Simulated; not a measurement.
# Cu6Ge2, PBE: a self-consistent calculation at fixed positions

Program: an electronic-structure code (development build), plane waves with its own PAW datasets. The cell is a known structure type with other elements put in, at an estimated volume. It was generated, and needn't be a real material.

## Input

Lengths are in Å, energies in eV and positions fractional. Keys for the starting density, mixing and convergence are left out.

```yaml
crystal:
  lattice:
    - [5.290697, 0.0, 0.0]
    - [0.0, 4.163171, 0.0]
    - [0.0, 0.0, 4.567924]
  atoms:
    - { symbol: Cu, position: [0.0, 0.5, 0.667] }
    - { symbol: Cu, position: [0.5, 0.0, 0.333] }
    - { symbol: Ge, position: [0.0, 0.0, 0.333] }
    - { symbol: Ge, position: [0.5, 0.5, 0.667] }
    - { symbol: Cu, position: [0.25, 0.0, 0.833] }
    - { symbol: Cu, position: [0.75, 0.0, 0.833] }
    - { symbol: Cu, position: [0.75, 0.5, 0.167] }
    - { symbol: Cu, position: [0.25, 0.5, 0.167] }
kpoints:
  mp_grid: { grid: [4, 4, 4], shift: [0.5, 0.5, 0.0] }
magnetization:
  spin_polarized: false
scf:
  occupations: { method: fermi_dirac }
  lower_state_search: "off"
hamiltonian:
  pseudopotentials: { kind: paw }
  xc: pbe
basis:
  ecutwfc: 420
```

## Result

- Free energy: -48341.1050 eV per cell, -6042.6381 eV per atom (its zero depends on the PAW datasets)
- Energy extrapolated to zero smearing: -48341.0761 eV per cell
- Valence electrons: 142
- k-points at the start of the run: 12
- Spin: not polarised

Electrons near each atom are the smooth valence density's integral over a sphere (radii in Å: Cu 1.40, Ge 1.40). The spheres may overlap, only waves up to 11 Å⁻¹ are summed, and the values aren't ionic charges.

| Atom | Electrons |
|---|---|
| Cu 1 | 18.87 |
| Cu 2 | 18.87 |
| Ge 3 | 13.24 |
| Ge 4 | 13.24 |
| Cu 5 | 18.87 |
| Cu 6 | 18.87 |
| Cu 7 | 18.87 |
| Cu 8 | 18.87 |

Long-wave Fourier components of the smooth valence density, as its integral over the cell times exp(-iG·r), in electrons:

| h k l | d, Å | Re | Im |
|---|---|---|---|
| 0 0 1 | 4.568 | 5.13 | 0.00 |
| 1 0 1 | 3.458 | 0.00 | 8.73 |
| 1 0 -1 | 3.458 | 0.00 | -8.73 |
| 1 1 0 | 3.272 | -10.0 | 0.00 |
| 1 -1 0 | 3.272 | -10.0 | 0.00 |
| 0 1 1 | 3.077 | 0.00 | 8.57 |
| 0 1 -1 | 3.077 | 0.00 | -8.57 |
| 1 1 1 | 2.660 | 4.73 | 0.00 |
| 1 1 -1 | 2.660 | 4.73 | 0.00 |
| 1 -1 1 | 2.660 | 4.73 | 0.00 |
| 1 -1 -1 | 2.660 | 4.73 | 0.00 |
| 2 0 0 | 2.645 | -9.46 | 0.00 |
| 2 0 1 | 2.289 | -45.5 | 0.00 |
| 2 0 -1 | 2.289 | -45.5 | 0.00 |

This state isn't known to be the ground state.
